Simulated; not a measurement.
# KCdF3, a composed functional: a self-consistent calculation at fixed positions

Program: an electronic-structure code (development build), plane waves with its own PAW datasets. The cell is a known structure type with other elements put in, at an estimated volume. It was generated, and needn't be a real material.

## Input

Lengths are in Å, energies in eV and positions fractional. Keys for the starting density, mixing and convergence are left out.

```yaml
crystal:
  lattice:
    - [4.159544, 0.0, 0.0]
    - [0.0, 4.159544, 0.0]
    - [0.0, 0.0, 4.159544]
  atoms:
    - { symbol: K, position: [0.0, 0.0, 0.0] }
    - { symbol: Cd, position: [0.5, 0.5, 0.5] }
    - { symbol: F, position: [0.5, 0.5, 0.0] }
    - { symbol: F, position: [0.0, 0.5, 0.5] }
    - { symbol: F, position: [0.5, 0.0, 0.5] }
kpoints:
  mp_grid: { grid: [4, 4, 4], shift: [0.5, 0.5, 0.5] }
magnetization:
  spin_polarized: false
scf:
  occupations: { method: fermi_dirac, width: 0.0323 }
  lower_state_search: "off"
hamiltonian:
  pseudopotentials: { kind: paw }
  xc: { exchange: r2scan, correlation: pbe }
basis:
  ecutwfc: 500
```

## Result

- Free energy: -12244.0771 eV per cell, -2448.8154 eV per atom (its zero depends on the PAW datasets)
- Energy extrapolated to zero smearing: -12244.0771 eV per cell
- Valence electrons: 50
- k-points at the start of the run: 4
- Spin: not polarised

Electrons near each atom are the smooth valence density's integral over a sphere (radii in Å: K 1.40, Cd 1.40, F 0.96). The spheres may overlap, only waves up to 11 Å⁻¹ are summed, and the values aren't ionic charges.

| Atom | Electrons |
|---|---|
| K 1 | 7.82 |
| Cd 2 | 19.15 |
| F 3 | 6.81 |
| F 4 | 6.81 |
| F 5 | 6.81 |

Long-wave Fourier components of the smooth valence density, as its integral over the cell times exp(-iG·r), in electrons:

| h k l | d, Å | Re | Im |
|---|---|---|---|
| 0 0 1 | 4.160 | -15.8 | 0.00 |
| 0 1 0 | 4.160 | -15.8 | 0.00 |
| 1 0 0 | 4.160 | -15.8 | 0.00 |
| 0 1 1 | 2.941 | 12.8 | 0.00 |
| 0 1 -1 | 2.941 | 12.8 | 0.00 |
| 1 0 1 | 2.941 | 12.8 | 0.00 |
| 1 0 -1 | 2.941 | 12.8 | 0.00 |
| 1 1 0 | 2.941 | 12.8 | 0.00 |
| 1 -1 0 | 2.941 | 12.8 | 0.00 |
| 1 1 1 | 2.401 | 6.93 | 0.00 |
| 1 1 -1 | 2.401 | 6.93 | 0.00 |
| 1 -1 1 | 2.401 | 6.93 | 0.00 |
| 1 -1 -1 | 2.401 | 6.93 | 0.00 |
| 0 0 2 | 2.080 | 25.6 | 0.00 |

This state isn't known to be the ground state.
